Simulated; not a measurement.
# B2W4O8, r2SCAN: a self-consistent calculation at fixed positions

Program: an electronic-structure code (development build), plane waves with its own PAW datasets. The cell is a known structure type with other elements put in, at an estimated volume. It was generated, and needn't be a real material.

## Input

Lengths are in Å, energies in eV and positions fractional. Keys for the starting density, mixing and convergence are left out.

```yaml
crystal:
  lattice:
    - [0.0, 3.937155, 3.937155]
    - [3.937155, 0.0, 3.937155]
    - [3.937155, 3.937155, 0.0]
  atoms:
    - { symbol: B, position: [0.125, 0.125, 0.125] }
    - { symbol: B, position: [0.875, 0.875, 0.875] }
    - { symbol: W, position: [0.5, 0.5, 0.5] }
    - { symbol: W, position: [0.0, 0.5, 0.5] }
    - { symbol: W, position: [0.5, 0.5, 0.0] }
    - { symbol: W, position: [0.5, 0.0, 0.5] }
    - { symbol: O, position: [0.2441, 0.2441, 0.2441] }
    - { symbol: O, position: [0.2323, 0.7559, 0.7559] }
    - { symbol: O, position: [0.2441, 0.2441, 0.7677] }
    - { symbol: O, position: [0.7559, 0.2323, 0.7559] }
    - { symbol: O, position: [0.7677, 0.2441, 0.2441] }
    - { symbol: O, position: [0.7559, 0.7559, 0.7559] }
    - { symbol: O, position: [0.2441, 0.7677, 0.2441] }
    - { symbol: O, position: [0.7559, 0.7559, 0.2323] }
kpoints:
  mp_grid: { grid: [4, 4, 4], shift: [0.0, 0.0, 0.0] }
magnetization:
  spin_polarized: false
scf:
  occupations: { method: fermi_dirac }
  lower_state_search: "off"
hamiltonian:
  pseudopotentials: { kind: paw }
  xc: r2scan
basis:
  ecutwfc: 500
```

## Result

- Free energy: -46447.4056 eV per cell, -3317.6718 eV per atom (its zero depends on the PAW datasets)
- Energy extrapolated to zero smearing: -46447.3506 eV per cell
- Valence electrons: 110
- k-points at the start of the run: 8
- Spin: not polarised

Electrons near each atom are the smooth valence density's integral over a sphere (radii in Å: B 1.15, W 1.40, O 0.95). The spheres may overlap, only waves up to 11 Å⁻¹ are summed, and the values aren't ionic charges.

| Atom | Electrons |
|---|---|
| B 1 | 3.48 |
| B 2 | 3.48 |
| W 3 | 13.58 |
| W 4 | 13.58 |
| W 5 | 13.58 |
| W 6 | 13.58 |
| O 7 | 5.98 |
| O 8 | 5.98 |
| O 9 | 5.98 |
| O 10 | 5.98 |
| O 11 | 5.98 |
| O 12 | 5.98 |
| O 13 | 5.98 |
| O 14 | 5.98 |

Long-wave Fourier components of the smooth valence density, as its integral over the cell times exp(-iG·r), in electrons:

| h k l | d, Å | Re | Im |
|---|---|---|---|
| 0 0 1 | 4.546 | -15.7 | 0.00 |
| 0 1 0 | 4.546 | -15.7 | 0.00 |
| 1 0 0 | 4.546 | -15.7 | 0.00 |
| 1 1 1 | 4.546 | 15.7 | 0.00 |
| 0 1 -1 | 2.784 | 2.29 | 0.00 |
| 1 0 -1 | 2.784 | 2.29 | 0.00 |
| 1 1 2 | 2.784 | -2.29 | 0.00 |
| 1 2 1 | 2.784 | -2.29 | 0.00 |
| 1 -1 0 | 2.784 | 2.29 | 0.00 |
| 2 1 1 | 2.784 | -2.29 | 0.00 |
| 0 1 2 | 2.374 | -12.4 | 0.00 |
| 0 2 1 | 2.374 | -12.4 | 0.00 |
| 1 0 2 | 2.374 | -12.4 | 0.00 |
| 1 1 -1 | 2.374 | 12.4 | 0.00 |

This state isn't known to be the ground state.
